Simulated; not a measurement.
# Sr4Ir8, r2SCAN: a self-consistent calculation at fixed positions

Program: an electronic-structure code (development build), plane waves with its own PAW datasets. The cell is disordered. It was generated, and needn't be a real material.

## Input

Lengths are in Å, energies in eV and positions fractional. Keys for the starting density, mixing and convergence are left out.

```yaml
crystal:
  lattice:
    - [5.630997, 0.093333, -0.762827]
    - [0.249189, 6.985036, 0.207545]
    - [0.510607, 0.793077, 6.896458]
  atoms:
    - { symbol: Sr, position: [0.173742, 0.0386, 0.233311] }
    - { symbol: Sr, position: [0.518193, 0.797233, 0.588106] }
    - { symbol: Sr, position: [0.459546, 0.694638, 0.055653] }
    - { symbol: Sr, position: [0.828982, 0.192227, 0.544537] }
    - { symbol: Ir, position: [0.014118, 0.643371, 0.645054] }
    - { symbol: Ir, position: [0.913057, 0.350043, 0.910663] }
    - { symbol: Ir, position: [0.252258, 0.059043, 0.811317] }
    - { symbol: Ir, position: [0.915673, 0.508391, 0.230901] }
    - { symbol: Ir, position: [0.838658, 0.945815, 0.925953] }
    - { symbol: Ir, position: [0.582451, 0.275495, 0.15591] }
    - { symbol: Ir, position: [0.335827, 0.456527, 0.416139] }
    - { symbol: Ir, position: [0.434681, 0.399877, 0.793323] }
kpoints:
  mp_grid: { grid: [3, 3, 3], shift: [0.0, 0.5, 0.0] }
magnetization:
  spin_polarized: false
scf:
  occupations: { method: fermi_dirac }
  lower_state_search: "off"
hamiltonian:
  pseudopotentials: { kind: paw }
  xc: r2scan
basis:
  ecutwfc: 500
```

## Result

- Free energy: -109803.3855 eV per cell, -9150.2821 eV per atom (its zero depends on the PAW datasets)
- Energy extrapolated to zero smearing: -109803.1295 eV per cell
- Valence electrons: 176
- k-points at the start of the run: 14
- Spin: not polarised

Electrons near each atom are the smooth valence density's integral over a sphere (radii in Å: Sr 1.40, Ir 1.40). The spheres may overlap, only waves up to 11 Å⁻¹ are summed, and the values aren't ionic charges.

| Atom | Electrons |
|---|---|
| Sr 1 | 8.15 |
| Sr 2 | 8.22 |
| Sr 3 | 8.25 |
| Sr 4 | 8.22 |
| Ir 5 | 15.68 |
| Ir 6 | 15.85 |
| Ir 7 | 15.88 |
| Ir 8 | 15.81 |
| Ir 9 | 15.78 |
| Ir 10 | 15.97 |
| Ir 11 | 15.85 |
| Ir 12 | 15.91 |

Long-wave Fourier components of the smooth valence density, as its integral over the cell times exp(-iG·r), in electrons:

| h k l | d, Å | Re | Im |
|---|---|---|---|
| 0 1 0 | 6.907 | -24.1 | -22.2 |
| 0 0 1 | 6.871 | 17.9 | 16.0 |
| 1 0 0 | 5.664 | 5.66 | -0.71 |
| 0 1 1 | 5.280 | 9.10 | 0.58 |
| 0 1 -1 | 4.544 | 20.3 | -26.9 |
| 1 0 -1 | 4.520 | -5.45 | 10.0 |
| 1 1 0 | 4.507 | 5.68 | 8.05 |
| 1 -1 0 | 4.262 | 0.04 | -8.81 |
| 1 0 1 | 4.235 | 9.47 | 21.3 |
| 1 -1 -1 | 3.877 | 7.80 | -17.8 |
| 1 1 1 | 3.848 | 2.85 | -14.8 |
| 1 1 -1 | 3.694 | 7.66 | -10.1 |
| 0 2 0 | 3.453 | 16.8 | 11.4 |
| 0 0 2 | 3.436 | -12.8 | 6.22 |

This state isn't known to be the ground state.
